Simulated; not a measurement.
# LiPtGa2H3MgK, r2SCAN: a self-consistent calculation at fixed positions

Program: an electronic-structure code (development build), plane waves with its own PAW datasets. The cell is a stack of two films. It was generated, and needn't be a real material.

## Input

Lengths are in Å, energies in eV and positions fractional. Keys for the starting density, mixing and convergence are left out.

```yaml
crystal:
  lattice:
    - [4.061055, -0.065603, -0.065184]
    - [-0.065603, 4.179938, -0.02301]
    - [-0.115399, -0.040737, 7.256452]
  atoms:
    - { symbol: Li, position: [0.158915, 0.914928, 0.096583] }
    - { symbol: Pt, position: [0.654868, 0.446966, 0.121366] }
    - { symbol: Ga, position: [0.652048, 0.907659, 0.326284] }
    - { symbol: Ga, position: [0.169385, 0.442008, 0.302688] }
    - { symbol: H, position: [0.856765, 0.32612, 0.821015] }
    - { symbol: H, position: [0.372834, 0.309243, 0.574933] }
    - { symbol: H, position: [0.876978, 0.824819, 0.562043] }
    - { symbol: Mg, position: [0.900812, 0.301398, 0.570274] }
    - { symbol: K, position: [0.376646, 0.807762, 0.826005] }
kpoints:
  mp_grid: { grid: [5, 4, 3], shift: [0.5, 0.0, 0.5] }
magnetization:
  spin_polarized: false
scf:
  occupations: { method: fermi_dirac, width: 0.032 }
  lower_state_search: "off"
hamiltonian:
  pseudopotentials: { kind: paw }
  xc: r2scan
basis:
  ecutwfc: 500
```

## Result

- Free energy: -23838.4993 eV per cell, -2648.7221 eV per atom (its zero depends on the PAW datasets)
- Energy extrapolated to zero smearing: -23838.4961 eV per cell
- Valence electrons: 69
- k-points at the start of the run: 31
- Spin: not polarised

Electrons near each atom are the smooth valence density's integral over a sphere (radii in Å: Li 1.40, Pt 1.40, Ga 1.40, H 0.66, Mg 1.40, K 1.40). The spheres may overlap, only waves up to 11 Å⁻¹ are summed, and the values aren't ionic charges.

| Atom | Electrons |
|---|---|
| Li 1 | 3.05 |
| Pt 2 | 17.20 |
| Ga 3 | 12.21 |
| Ga 4 | 12.41 |
| H 5 | 0.63 |
| H 6 | 0.65 |
| H 7 | 0.65 |
| Mg 8 | 9.28 |
| K 9 | 7.94 |

Long-wave Fourier components of the smooth valence density, as its integral over the cell times exp(-iG·r), in electrons:

| h k l | d, Å | Re | Im |
|---|---|---|---|
| 0 0 1 | 7.253 | -1.39 | -22.4 |
| 0 1 0 | 4.178 | -12.9 | -3.92 |
| 1 0 0 | 4.058 | -4.92 | 9.67 |
| 0 1 -1 | 3.639 | -3.48 | -3.82 |
| 0 0 2 | 3.627 | -10.3 | -2.08 |
| 0 1 1 | 3.602 | -6.90 | 14.4 |
| 1 0 -1 | 3.591 | -16.9 | -4.53 |
| 1 0 1 | 3.494 | -4.21 | 3.70 |
| 1 -1 0 | 2.959 | -8.33 | 11.7 |
| 1 1 0 | 2.865 | -1.30 | -8.48 |
| 0 1 -2 | 2.755 | 12.7 | -17.9 |
| 1 -1 -1 | 2.754 | -0.50 | -10.8 |
| 1 0 -2 | 2.748 | -6.08 | 9.00 |
| 1 -1 1 | 2.725 | 8.95 | -23.7 |

This state isn't known to be the ground state.
